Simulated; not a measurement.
# BaLi2Ni2O8, a composed functional: a self-consistent calculation at fixed positions

Program: an electronic-structure code (development build), plane waves with its own PAW datasets. The cell is a known structure type with other elements put in, then strained and with its atoms displaced. It was generated, and needn't be a real material.

## Input

Lengths are in Å, energies in eV and positions fractional. Keys for the starting density, mixing and convergence are left out.

```yaml
crystal:
  lattice:
    - [4.884665, -0.066392, 0.007049]
    - [-2.499829, 4.289713, 0.014021]
    - [-2.45028, 1.484278, 7.657117]
  atoms:
    - { symbol: Ba, position: [0.995755, 0.00121, 0.006113] }
    - { symbol: Li, position: [0.442552, 0.606852, 0.290712] }
    - { symbol: Li, position: [0.578018, 0.449067, 0.706707] }
    - { symbol: Ni, position: [0.135787, 0.778051, 0.48839] }
    - { symbol: Ni, position: [0.816538, 0.147144, 0.499803] }
    - { symbol: O, position: [0.384228, 0.659011, 0.054956] }
    - { symbol: O, position: [0.628412, 0.329161, 0.954239] }
    - { symbol: O, position: [0.419432, 0.241877, 0.34612] }
    - { symbol: O, position: [0.798224, 0.885218, 0.324259] }
    - { symbol: O, position: [0.13359, 0.533051, 0.352008] }
    - { symbol: O, position: [0.523755, 0.764537, 0.684587] }
    - { symbol: O, position: [0.225413, 0.087041, 0.661001] }
    - { symbol: O, position: [0.829344, 0.424184, 0.64564] }
kpoints:
  mp_grid: { grid: [5, 4, 3], shift: [0.0, 0.0, 0.0] }
magnetization:
  spin_polarized: false
scf:
  occupations: { method: fermi_dirac, width: 0.1331 }
  lower_state_search: "off"
hamiltonian:
  pseudopotentials: { kind: paw }
  xc: { exchange: { slater: 0.16, rpbe: 0.84 }, correlation: lyp }
basis:
  ecutwfc: 420
```

## Result

- Free energy: -22501.2971 eV per cell, -1730.8690 eV per atom (its zero depends on the PAW datasets)
- Energy extrapolated to zero smearing: -22500.8583 eV per cell
- Valence electrons: 100
- k-points at the start of the run: 31
- Spin: not polarised

Electrons near each atom are the smooth valence density's integral over a sphere (radii in Å: Ba 1.40, Li 1.40, Ni 1.38, O 0.95). The spheres may overlap, only waves up to 11 Å⁻¹ are summed, and the values aren't ionic charges.

| Atom | Electrons |
|---|---|
| Ba 1 | 7.32 |
| Li 2 | 7.03 |
| Li 3 | 6.26 |
| Ni 4 | 17.85 |
| Ni 5 | 17.45 |
| O 6 | 5.33 |
| O 7 | 5.33 |
| O 8 | 5.42 |
| O 9 | 5.51 |
| O 10 | 5.55 |
| O 11 | 5.45 |
| O 12 | 5.39 |
| O 13 | 5.51 |

Long-wave Fourier components of the smooth valence density, as its integral over the cell times exp(-iG·r), in electrons:

| h k l | d, Å | Re | Im |
|---|---|---|---|
| 0 0 1 | 7.655 | -34.3 | -1.67 |
| 1 -1 -1 | 4.214 | 11.5 | 2.25 |
| 0 1 0 | 4.178 | 7.36 | 2.67 |
| 1 0 0 | 4.124 | 8.52 | 1.95 |
| 1 -1 0 | 4.013 | -9.24 | 1.56 |
| 0 1 1 | 4.001 | -4.08 | -1.26 |
| 1 0 -1 | 3.925 | -11.3 | 2.02 |
| 0 0 2 | 3.827 | 25.4 | 1.77 |
| 1 -1 -2 | 3.437 | -20.2 | -0.78 |
| 0 1 -1 | 3.405 | -13.6 | -1.95 |
| 1 0 1 | 3.394 | -21.3 | -3.70 |
| 0 1 2 | 3.135 | 13.5 | -1.05 |
| 1 -1 1 | 3.131 | 22.8 | -1.76 |
| 1 0 -2 | 3.084 | 16.8 | -0.07 |

This state isn't known to be the ground state.
